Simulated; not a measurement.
# TmInNi4, PBE: a self-consistent calculation at fixed positions

Program: an electronic-structure code (development build), plane waves with its own PAW datasets. The cell is strained, with displaced atoms. It was generated, and needn't be a real material.

## Input

Lengths are in Å, energies in eV and positions fractional. Keys for the starting density, mixing and convergence are left out.

```yaml
crystal:
  lattice:
    - [-0.015013, 3.601787, 3.62372]
    - [3.60919, -0.008658, 3.617365]
    - [3.618195, 3.604437, -0.017663]
  atoms:
    - { symbol: Tm, position: [0.744445, 0.70135, 0.778017] }
    - { symbol: In, position: [0.010009, 0.013052, 0.014236] }
    - { symbol: Ni, position: [0.350813, 0.364544, 0.359821] }
    - { symbol: Ni, position: [0.866437, 0.376024, 0.371596] }
    - { symbol: Ni, position: [0.38374, 0.367211, 0.849239] }
    - { symbol: Ni, position: [0.388616, 0.865606, 0.373106] }
kpoints:
  mp_grid: { grid: [4, 4, 4], shift: [0.5, 0.0, 0.5] }
magnetization:
  spin_polarized: false
scf:
  occupations: { method: fermi_dirac }
  lower_state_search: "off"
hamiltonian:
  pseudopotentials: { kind: paw }
  xc: pbe
basis:
  ecutwfc: 420
```

## Result

- Free energy: -41869.5123 eV per cell, -6978.2520 eV per atom (its zero depends on the PAW datasets)
- Energy extrapolated to zero smearing: -41869.2305 eV per cell
- Valence electrons: 108
- k-points at the start of the run: 32
- Spin: not polarised

Electrons near each atom are the smooth valence density's integral over a sphere (radii in Å: Tm 1.40, In 1.40, Ni 1.38). The spheres may overlap, only waves up to 11 Å⁻¹ are summed, and the values aren't ionic charges.

| Atom | Electrons |
|---|---|
| Tm 1 | 20.95 |
| In 2 | 11.50 |
| Ni 3 | 17.62 |
| Ni 4 | 17.62 |
| Ni 5 | 17.62 |
| Ni 6 | 17.59 |

Long-wave Fourier components of the smooth valence density, as its integral over the cell times exp(-iG·r), in electrons:

| h k l | d, Å | Re | Im |
|---|---|---|---|
| 0 0 1 | 4.190 | -9.56 | -4.27 |
| 1 0 0 | 4.186 | -13.3 | -3.38 |
| 0 1 0 | 4.177 | -17.4 | -5.56 |
| 1 1 1 | 4.163 | -8.85 | 2.89 |
| 1 1 0 | 3.629 | -10.5 | -7.42 |
| 0 1 1 | 3.621 | -7.05 | -3.57 |
| 1 0 1 | 3.607 | -8.38 | 0.77 |
| 1 0 -1 | 2.572 | 20.7 | 4.94 |
| 0 1 -1 | 2.563 | 19.1 | 6.74 |
| 1 -1 0 | 2.558 | 20.2 | -2.85 |
| 1 2 1 | 2.555 | 19.4 | 2.58 |
| 2 1 1 | 2.554 | 21.4 | -6.19 |
| 1 1 2 | 2.554 | 21.9 | -9.98 |
| 1 1 -1 | 2.192 | 17.4 | 24.1 |

This state isn't known to be the ground state.
